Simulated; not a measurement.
# AuPbTb, r2SCAN: a self-consistent calculation at fixed positions

Program: an electronic-structure code (development build), plane waves with its own PAW datasets. The cell is strained, with displaced atoms. It was generated, and needn't be a real material.

## Input

Lengths are in Å, energies in eV and positions fractional. Keys for the starting density, mixing and convergence are left out.

```yaml
crystal:
  lattice:
    - [0.07808, 3.296227, 3.271563]
    - [3.328894, -0.072951, 3.422594]
    - [3.231007, 3.349372, 0.024935]
  atoms:
    - { symbol: Au, position: [0.255601, 0.21236, 0.2524] }
    - { symbol: Pb, position: [0.047141, 0.034164, 0.898901] }
    - { symbol: Tb, position: [0.533807, 0.495729, 0.477225] }
kpoints:
  mp_grid: { grid: [5, 5, 5], shift: [0.5, 0.0, 0.5] }
magnetization:
  spin_polarized: true
scf:
  occupations: { method: fermi_dirac, width: 0.0305 }
hamiltonian:
  pseudopotentials: { kind: paw }
  xc: r2scan
basis:
  ecutwfc: 500
```

## Result

- Free energy: -35042.5198 eV per cell, -11680.8399 eV per atom (its zero depends on the PAW datasets)
- Energy extrapolated to zero smearing: -35042.5196 eV per cell
- Valence electrons: 52
- k-points at the start of the run: 63
- Spin: collinear
- Total spin moment of the cell: about 6.0 μB

Electrons near each atom are the smooth valence density's integral over a sphere (radii in Å: Au 1.40, Pb 1.40, Tb 1.40). The spheres may overlap, only waves up to 11 Å⁻¹ are summed, and the values aren't ionic charges. The spin moments are the program's own, from other spheres that don't overlap.

| Atom | Electrons | Spin moment, μB |
|---|---|---|
| Au 1 | 18.23 | -0.02 |
| Pb 2 | 12.35 | -0.02 |
| Tb 3 | 16.82 | 5.96 |

Long-wave Fourier components of the smooth valence density, as its integral over the cell times exp(-iG·r), in electrons:

| h k l | d, Å | Re | Im |
|---|---|---|---|
| 0 1 0 | 3.946 | -1.08 | -16.3 |
| 1 1 1 | 3.835 | -6.84 | 15.5 |
| 0 0 1 | 3.791 | -6.01 | -10.4 |
| 1 0 0 | 3.713 | -4.71 | -13.6 |
| 1 0 1 | 3.357 | 7.51 | 2.53 |
| 1 1 0 | 3.329 | 6.95 | -8.89 |
| 0 1 1 | 3.237 | 7.16 | 2.63 |
| 0 1 -1 | 2.410 | 22.1 | -3.04 |
| 1 2 1 | 2.385 | 23.3 | 3.09 |
| 1 -1 0 | 2.336 | 22.8 | -4.96 |
| 1 1 2 | 2.325 | 21.7 | 6.12 |
| 2 1 1 | 2.321 | 22.8 | -1.87 |
| 1 0 -1 | 2.261 | 19.8 | -7.35 |
| 1 2 0 | 2.057 | -7.66 | 4.88 |

This state isn't known to be the ground state. An open f shell has many self-consistent states, and a run often ends in a higher one.
